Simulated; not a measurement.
# H6S3, PBE: a self-consistent calculation at fixed positions

Program: an electronic-structure code (development build), plane waves with its own PAW datasets. The cell is a slab in vacuum. It was generated, and needn't be a real material.

## Input

Lengths are in Å, energies in eV and positions fractional. Keys for the starting density, mixing and convergence are left out.

```yaml
crystal:
  lattice:
    - [3.965531, 0.0, 0.0]
    - [-2.089217, -3.557988, 0.0]
    - [0.0, 0.0, 25.24677392]
  atoms:
    - { symbol: H, position: [0.470382, 0.56362, 0.40793972] }
    - { symbol: H, position: [0.195454, 0.860226, 0.5354764] }
    - { symbol: H, position: [0.784197, 0.13369, 0.66332332] }
    - { symbol: H, position: [0.209003, 0.86817, 0.33667668] }
    - { symbol: H, position: [0.807253, 0.159877, 0.46874669] }
    - { symbol: H, position: [0.417282, 0.440358, 0.59261358] }
    - { symbol: S, position: [0.785015, 0.166538, 0.37337635] }
    - { symbol: S, position: [0.354555, 0.432765, 0.50522362] }
    - { symbol: S, position: [0.065577, 0.807171, 0.6377276] }
kpoints:
  mp_grid: { grid: [5, 5, 1], shift: [0.0, 0.5, 0.0] }
magnetization:
  spin_polarized: false
scf:
  occupations: { method: gaussian, width: 0.1217 }
  lower_state_search: "off"
hamiltonian:
  pseudopotentials: { kind: paw }
  xc: pbe
efield:
  axis: 3
  dipole_correction: true
basis:
  ecutwfc: 420
```

## Result

- Free energy: -2789.3199 eV per cell, -309.9244 eV per atom (its zero depends on the PAW datasets)
- Energy extrapolated to zero smearing: -2789.3158 eV per cell
- Valence electrons: 24
- k-points at the start of the run: 13
- Spin: not polarised

Electrons near each atom are the smooth valence density's integral over a sphere (radii in Å: H 0.66, S 1.32). The spheres may overlap, only waves up to 11 Å⁻¹ are summed, and the values aren't ionic charges.

| Atom | Electrons |
|---|---|
| H 1 | 0.39 |
| H 2 | 0.39 |
| H 3 | 0.39 |
| H 4 | 0.40 |
| H 5 | 0.40 |
| H 6 | 0.39 |
| S 7 | 4.81 |
| S 8 | 4.85 |
| S 9 | 4.81 |

Long-wave Fourier components of the smooth valence density, as the integral over the cell of the density times exp(-iG·r), in electrons:

| h k l | d, Å | Re | Im |
|---|---|---|---|
| 0 0 1 | 25.247 | -18.5 | 0.51 |
| 0 0 2 | 12.623 | 6.28 | -0.35 |
| 0 0 3 | 8.416 | 3.85 | -0.32 |
| 0 0 4 | 6.312 | -5.77 | 0.66 |
| 0 0 5 | 5.049 | 0.43 | -0.05 |
| 0 0 6 | 4.208 | 6.25 | -1.20 |
| 0 0 7 | 3.607 | -9.01 | 2.13 |
| 0 1 0 | 3.558 | 0.28 | -1.14 |
| 0 1 1 | 3.523 | -2.56 | 0.96 |
| 0 1 -1 | 3.523 | 4.23 | 1.74 |
| 1 -1 0 | 3.508 | 0.10 | 0.83 |
| 1 -1 1 | 3.474 | 2.38 | 0.43 |
| 1 -1 -1 | 3.474 | -4.33 | -2.88 |
| 0 1 2 | 3.425 | 1.43 | -1.08 |

This state isn't known to be the ground state.
